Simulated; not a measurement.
# K3GaF6, a composed functional: a self-consistent calculation at fixed positions

Program: an electronic-structure code (development build), plane waves with its own PAW datasets. The cell is strained, with displaced atoms. It was generated, and needn't be a real material.

## Input

Lengths are in Å, energies in eV and positions fractional. Keys for the starting density, mixing and convergence are left out.

```yaml
crystal:
  lattice:
    - [0.004085, 4.300273, 4.321484]
    - [4.333479, -0.016731, 4.342301]
    - [4.311652, 4.299263, 0.005095]
  atoms:
    - { symbol: K, position: [0.269687, 0.2261, 0.260884] }
    - { symbol: K, position: [0.750832, 0.746684, 0.762654] }
    - { symbol: K, position: [0.018286, 0.987746, 0.997437] }
    - { symbol: Ga, position: [0.476028, 0.487556, 0.523045] }
    - { symbol: F, position: [0.680158, 0.324637, 0.279458] }
    - { symbol: F, position: [0.256171, 0.71852, 0.298041] }
    - { symbol: F, position: [0.293879, 0.693586, 0.748145] }
    - { symbol: F, position: [0.726235, 0.264349, 0.694562] }
    - { symbol: F, position: [0.296846, 0.287904, 0.691704] }
    - { symbol: F, position: [0.711851, 0.725684, 0.252995] }
kpoints:
  mp_grid: { grid: [2, 2, 2], shift: [0, 0, 0] }
magnetization:
  spin_polarized: false
scf:
  occupations: { method: fermi_dirac }
hamiltonian:
  pseudopotentials: { kind: paw }
  xc: { preset: r2scan0, exx: 0.184 }
basis:
  ecutwfc: 500
```

## Result

The hybrid ran on the mesh above. Its free energy and density were then corrected to a 4×4×4 mesh, by adding the change that an r2SCAN run showed between the two meshes.

- Free energy: -13285.3363 eV per cell, -1328.5336 eV per atom (its zero depends on the PAW datasets)
- Valence electrons: 82
- k-points at the start of the run: 8
- Spin: not polarised

Electrons near each atom are the smooth valence density's integral over a sphere (radii in Å: K 1.40, Ga 1.40, F 0.96). The spheres may overlap, only waves up to 11 Å⁻¹ are summed, and the values aren't ionic charges.

| Atom | Electrons |
|---|---|
| K 1 | 7.79 |
| K 2 | 7.80 |
| K 3 | 7.96 |
| Ga 4 | 14.36 |
| F 5 | 6.83 |
| F 6 | 6.79 |
| F 7 | 6.78 |
| F 8 | 6.79 |
| F 9 | 6.90 |
| F 10 | 6.76 |

Long-wave Fourier components of the smooth valence density, as its integral over the cell times exp(-iG·r), in electrons:

| h k l | d, Å | Re | Im |
|---|---|---|---|
| 0 1 0 | 5.010 | -12.6 | 0.14 |
| 1 1 1 | 4.984 | -13.0 | -1.72 |
| 1 0 0 | 4.978 | -13.8 | -2.61 |
| 0 0 1 | 4.977 | -11.6 | 1.13 |
| 1 1 0 | 4.329 | 17.7 | 4.32 |
| 0 1 1 | 4.320 | 18.1 | 4.03 |
| 1 0 1 | 4.308 | 17.3 | 2.11 |
| 1 2 1 | 3.067 | 15.8 | 4.67 |
| 0 1 -1 | 3.059 | 14.5 | 6.18 |
| 1 -1 0 | 3.057 | 16.4 | -2.82 |
| 1 0 -1 | 3.049 | 15.0 | 2.72 |
| 2 1 1 | 3.048 | 15.1 | -2.30 |
| 1 1 2 | 3.044 | 15.1 | 1.39 |
| 1 2 0 | 2.617 | -4.44 | -3.35 |

This state isn't known to be the ground state.
